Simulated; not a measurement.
# Ga2H2Ge2Ca2OsF6K, r2SCAN: a self-consistent calculation at fixed positions

Program: an electronic-structure code (development build), plane waves with its own PAW datasets. The cell is a stack of two films. It was generated, and needn't be a real material.

## Input

Lengths are in Å, energies in eV and positions fractional. Keys for the starting density, mixing and convergence are left out.

```yaml
crystal:
  lattice:
    - [4.782942, 0.032967, 0.026747]
    - [-0.274098, 4.538935, 0.028278]
    - [0.068546, 0.082641, 12.350024]
  atoms:
    - { symbol: Ga, position: [0.650988, 0.516502, 0.192979] }
    - { symbol: Ga, position: [0.654342, 0.963119, 0.475266] }
    - { symbol: H, position: [0.026934, 0.426874, 0.197864] }
    - { symbol: H, position: [0.012783, 0.988501, 0.465689] }
    - { symbol: Ge, position: [0.554057, 0.914976, 0.14079] }
    - { symbol: Ge, position: [0.497299, 0.42635, 0.39369] }
    - { symbol: Ca, position: [0.108219, 0.439129, 0.040377] }
    - { symbol: Ca, position: [0.115311, 5.2e-05, 0.283394] }
    - { symbol: Os, position: [0.009166, 0.849045, 0.802494] }
    - { symbol: F, position: [0.164022, 0.580935, 0.728899] }
    - { symbol: F, position: [0.82072, 0.951553, 0.714512] }
    - { symbol: F, position: [0.696467, 0.543264, 0.84969] }
    - { symbol: F, position: [0.865185, 0.121511, 0.915514] }
    - { symbol: F, position: [0.245201, 0.734589, 0.952064] }
    - { symbol: F, position: [0.366459, 0.039088, 0.761327] }
    - { symbol: K, position: [0.665529, 0.398222, 0.59227] }
kpoints:
  mp_grid: { grid: [4, 4, 2], shift: [0.0, 0.0, 0.5] }
magnetization:
  spin_polarized: false
scf:
  occupations: { method: fermi_dirac }
  lower_state_search: "off"
hamiltonian:
  pseudopotentials: { kind: paw }
  xc: r2scan
basis:
  ecutwfc: 500
```

## Result

- Free energy: -37652.5388 eV per cell, -2353.2837 eV per atom (its zero depends on the PAW datasets)
- Energy extrapolated to zero smearing: -37652.3895 eV per cell
- Valence electrons: 143
- k-points at the start of the run: 16
- Spin: not polarised

Electrons near each atom are the smooth valence density's integral over a sphere (radii in Å: Ga 1.40, H 0.66, Ge 1.40, Ca 1.40, Os 1.40, F 0.96, K 1.40). The spheres may overlap, only waves up to 11 Å⁻¹ are summed, and the values aren't ionic charges.

| Atom | Electrons |
|---|---|
| Ga 1 | 12.51 |
| Ga 2 | 12.14 |
| H 3 | 0.70 |
| H 4 | 0.65 |
| Ge 5 | 13.25 |
| Ge 6 | 12.99 |
| Ca 7 | 9.02 |
| Ca 8 | 8.46 |
| Os 9 | 17.17 |
| F 10 | 6.89 |
| F 11 | 7.26 |
| F 12 | 6.69 |
| F 13 | 6.73 |
| F 14 | 6.82 |
| F 15 | 6.75 |
| K 16 | 8.03 |

Long-wave Fourier components of the smooth valence density, as its integral over the cell times exp(-iG·r), in electrons:

| h k l | d, Å | Re | Im |
|---|---|---|---|
| 0 0 1 | 12.349 | 8.99 | 5.19 |
| 0 0 2 | 6.174 | -17.5 | 8.85 |
| 1 0 0 | 4.776 | -9.80 | 16.8 |
| 0 1 0 | 4.540 | 5.93 | 14.0 |
| 1 0 1 | 4.472 | 20.8 | 15.3 |
| 1 0 -1 | 4.437 | 14.5 | -36.6 |
| 0 1 1 | 4.280 | -11.7 | 20.9 |
| 0 1 -1 | 4.243 | 6.86 | 2.09 |
| 0 0 3 | 4.116 | -22.2 | -18.1 |
| 1 0 2 | 3.800 | -2.66 | 13.6 |
| 1 0 -2 | 3.756 | -16.4 | -5.39 |
| 0 1 2 | 3.681 | -5.47 | -8.03 |
| 0 1 -2 | 3.635 | -6.89 | -14.2 |
| 1 -1 0 | 3.382 | 5.47 | -3.59 |

This state isn't known to be the ground state.
